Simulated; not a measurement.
# Zn4P6Ca4Cu2, LDA: a self-consistent calculation at fixed positions

Program: an electronic-structure code (development build), plane waves with its own PAW datasets. The cell is strained, with displaced atoms. It was generated, and needn't be a real material.

## Input

Lengths are in Å, energies in eV and positions fractional. Keys for the starting density, mixing and convergence are left out.

```yaml
crystal:
  lattice:
    - [2.049691, 3.542057, 0.010387]
    - [-2.045279, 3.53951, 0.006108]
    - [0.022692, 0.050502, 21.748829]
  atoms:
    - { symbol: Zn, position: [0.26609, 0.408335, 0.539757] }
    - { symbol: Zn, position: [0.622495, 0.669416, 0.050272] }
    - { symbol: Zn, position: [0.222352, 0.347177, 0.972739] }
    - { symbol: Zn, position: [0.620216, 0.739523, 0.44843] }
    - { symbol: P, position: [0.315827, 0.397375, 0.756602] }
    - { symbol: P, position: [0.621681, 0.713338, 0.225297] }
    - { symbol: Ca, position: [0.991245, 0.94201, 0.653598] }
    - { symbol: Ca, position: [0.958777, 0.978472, 0.151405] }
    - { symbol: Ca, position: [0.03187, 0.018136, 0.842395] }
    - { symbol: Ca, position: [0.990012, 0.958376, 0.351281] }
    - { symbol: P, position: [0.337318, 0.315739, 0.080919] }
    - { symbol: P, position: [0.636678, 0.650093, 0.584351] }
    - { symbol: P, position: [0.288938, 0.3334, 0.426095] }
    - { symbol: P, position: [0.715622, 0.614142, 0.927564] }
    - { symbol: Cu, position: [0.254045, 0.341692, 0.257904] }
    - { symbol: Cu, position: [0.600881, 0.719816, 0.743661] }
kpoints:
  mp_grid: { grid: [5, 5, 1], shift: [0.0, 0.5, 0.0] }
magnetization:
  spin_polarized: false
scf:
  occupations: { method: gaussian, width: 0.2752 }
  lower_state_search: "off"
hamiltonian:
  pseudopotentials: { kind: paw }
  xc: lda
basis:
  ecutwfc: 420
```

## Result

- Free energy: -37551.6929 eV per cell, -2346.9808 eV per atom (its zero depends on the PAW datasets)
- Energy extrapolated to zero smearing: -37551.6455 eV per cell
- Valence electrons: 156
- k-points at the start of the run: 13
- Spin: not polarised

Electrons near each atom are the smooth valence density's integral over a sphere (radii in Å: Zn 1.40, P 1.39, Ca 1.40, Cu 1.40). The spheres may overlap, only waves up to 11 Å⁻¹ are summed, and the values aren't ionic charges.

| Atom | Electrons |
|---|---|
| Zn 1 | 11.30 |
| Zn 2 | 11.38 |
| Zn 3 | 11.55 |
| Zn 4 | 11.44 |
| P 5 | 4.64 |
| P 6 | 4.48 |
| Ca 7 | 8.54 |
| Ca 8 | 8.64 |
| Ca 9 | 8.45 |
| Ca 10 | 8.50 |
| P 11 | 4.68 |
| P 12 | 4.50 |
| P 13 | 4.73 |
| P 14 | 4.65 |
| Cu 15 | 18.53 |
| Cu 16 | 18.73 |

Long-wave Fourier components of the smooth valence density, as its integral over the cell times exp(-iG·r), in electrons:

| h k l | d, Å | Re | Im |
|---|---|---|---|
| 0 0 1 | 21.749 | -0.74 | -2.00 |
| 0 0 2 | 10.874 | -8.94 | -2.90 |
| 0 0 3 | 7.250 | 4.25 | -7.29 |
| 0 0 4 | 5.437 | 30.8 | -0.59 |
| 0 0 5 | 4.350 | 1.03 | -1.70 |
| 0 0 6 | 3.625 | -22.8 | 0.21 |
| 1 0 0 | 3.547 | -7.15 | -11.4 |
| 0 1 0 | 3.543 | -12.7 | 11.1 |
| 1 1 0 | 3.541 | -23.1 | -4.52 |
| 1 0 1 | 3.503 | -12.1 | -5.68 |
| 1 0 -1 | 3.498 | 17.4 | 8.38 |
| 1 1 1 | 3.497 | 17.2 | 0.05 |
| 0 1 1 | 3.497 | -20.7 | -3.24 |
| 0 1 -1 | 3.497 | 18.4 | -8.18 |

This state isn't known to be the ground state.
